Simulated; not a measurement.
# KTbS2, r2SCANh: a self-consistent calculation at fixed positions

Program: an electronic-structure code (development build), plane waves with its own PAW datasets. The cell is a known structure type with other elements put in, then strained and with its atoms displaced. It was generated, and needn't be a real material.

## Input

Lengths are in Å, energies in eV and positions fractional. Keys for the starting density, mixing and convergence are left out.

```yaml
crystal:
  lattice:
    - [2.006955, 3.381477, 0.043699]
    - [-2.049508, 3.406045, -0.034637]
    - [-1.893543, 1.153004, 7.338816]
  atoms:
    - { symbol: K, position: [0.988901, 0.971076, 0.027876] }
    - { symbol: Tb, position: [0.458339, 0.001674, 0.511155], spin: 6.0 }
    - { symbol: S, position: [0.247136, 0.536552, 0.698645] }
    - { symbol: S, position: [0.769211, 0.450806, 0.301702] }
kpoints:
  mp_grid: { grid: [5, 5, 3], shift: [0, 0, 0] }
magnetization:
  spin_polarized: true
scf:
  occupations: { method: fermi_dirac }
hamiltonian:
  pseudopotentials: { kind: paw }
  xc: r2scanh
basis:
  ecutwfc: 500
```

## Result

- Free energy: -13318.2152 eV per cell, -3329.5538 eV per atom (its zero depends on the PAW datasets)
- Energy extrapolated to zero smearing: -13318.2152 eV per cell
- Valence electrons: 40
- k-points at the start of the run: 38
- Spin: collinear
- Total spin moment of the cell: about 6.0 μB

Electrons near each atom are the smooth valence density's integral over a sphere (radii in Å: K 1.40, Tb 1.40, S 1.32). The spheres may overlap, only waves up to 11 Å⁻¹ are summed, and the values aren't ionic charges. The spin moments are the program's own, from other spheres that don't overlap.

| Atom | Electrons | Spin moment, μB |
|---|---|---|
| K 1 | 7.86 | 0.00 |
| Tb 2 | 16.72 | 5.95 |
| S 3 | 5.49 | -0.02 |
| S 4 | 5.45 | -0.02 |

Long-wave Fourier components of the smooth valence density, as its integral over the cell times exp(-iG·r), in electrons:

| h k l | d, Å | Re | Im |
|---|---|---|---|
| 0 0 1 | 7.372 | -12.6 | -0.20 |
| 0 0 2 | 3.686 | 12.8 | -3.86 |
| 0 1 1 | 3.440 | -6.54 | 1.08 |
| 1 0 0 | 3.438 | -6.06 | -2.90 |
| 0 1 0 | 3.367 | 11.6 | 0.62 |
| 1 1 0 | 3.353 | -5.30 | -1.73 |
| 1 0 -1 | 3.272 | 10.8 | 5.64 |
| 1 1 1 | 3.247 | 11.2 | 2.70 |
| 1 0 1 | 2.981 | 21.2 | 1.39 |
| 0 1 2 | 2.916 | 20.8 | -2.31 |
| 1 1 -1 | 2.888 | 19.4 | 5.45 |
| 0 1 -1 | 2.788 | -3.76 | 1.10 |
| 1 1 2 | 2.696 | -4.05 | -1.65 |
| 1 0 -2 | 2.682 | -3.14 | -2.42 |

This state isn't known to be the ground state. A hybrid can settle in a wrong state on a partly filled d or f shell, so these values are doubtful.
